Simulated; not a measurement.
# BSmRh3, a composed functional: a self-consistent calculation at fixed positions

Program: an electronic-structure code (development build), plane waves with its own PAW datasets. The cell is a known structure type with other elements put in, then strained and with its atoms displaced. It was generated, and needn't be a real material.

## Input

Lengths are in Å, energies in eV and positions fractional. Keys for the starting density, mixing and convergence are left out.

```yaml
crystal:
  lattice:
    - [4.158987, 0.076817, -0.025343]
    - [0.076817, 4.162853, 0.090546]
    - [-0.025343, 0.090546, 4.228268]
  atoms:
    - { symbol: B, position: [0.509375, 0.548513, 0.508985] }
    - { symbol: Sm, position: [0.969328, 0.01333, 0.004352] }
    - { symbol: Rh, position: [0.01713, 0.449752, 0.528806] }
    - { symbol: Rh, position: [0.508504, 0.971524, 0.513961] }
    - { symbol: Rh, position: [0.527894, 0.554744, 0.995557] }
kpoints:
  mp_grid: { grid: [4, 4, 4], shift: [0.5, 0.5, 0.0] }
magnetization:
  spin_polarized: false
scf:
  occupations: { method: fermi_dirac }
  lower_state_search: standard
hamiltonian:
  pseudopotentials: { kind: paw }
  xc: { exchange: r2scan, correlation: pbe }
basis:
  ecutwfc: 500
```

## Result

- Free energy: -27655.0863 eV per cell, -5531.0173 eV per atom (its zero depends on the PAW datasets)
- Energy extrapolated to zero smearing: -27654.9431 eV per cell
- Valence electrons: 70
- k-points at the start of the run: 32
- Spin: not polarised

Electrons near each atom are the smooth valence density's integral over a sphere (radii in Å: B 1.15, Sm 1.40, Rh 1.40). The spheres may overlap, only waves up to 11 Å⁻¹ are summed, and the values aren't ionic charges.

| Atom | Electrons |
|---|---|
| B 1 | 3.79 |
| Sm 2 | 13.91 |
| Rh 3 | 16.53 |
| Rh 4 | 16.77 |
| Rh 5 | 16.59 |

Long-wave Fourier components of the smooth valence density, as its integral over the cell times exp(-iG·r), in electrons:

| h k l | d, Å | Re | Im |
|---|---|---|---|
| 0 0 1 | 4.225 | -3.75 | 3.77 |
| 0 1 0 | 4.158 | -2.75 | 2.42 |
| 1 0 0 | 4.157 | -4.06 | 3.88 |
| 0 1 1 | 3.030 | -0.40 | 2.31 |
| 1 1 0 | 2.996 | -2.01 | -8.51 |
| 1 0 -1 | 2.983 | -0.74 | 3.63 |
| 1 0 1 | 2.944 | -0.48 | 4.34 |
| 0 1 -1 | 2.901 | -1.06 | 5.17 |
| 1 -1 0 | 2.886 | -0.11 | 11.1 |
| 1 1 1 | 2.469 | 31.6 | -2.58 |
| 1 -1 -1 | 2.428 | 31.2 | -0.47 |
| 1 1 -1 | 2.419 | 29.6 | 1.85 |
| 1 -1 1 | 2.341 | 28.3 | -4.36 |
| 0 0 2 | 2.112 | 27.3 | -3.76 |

This state isn't known to be the ground state.
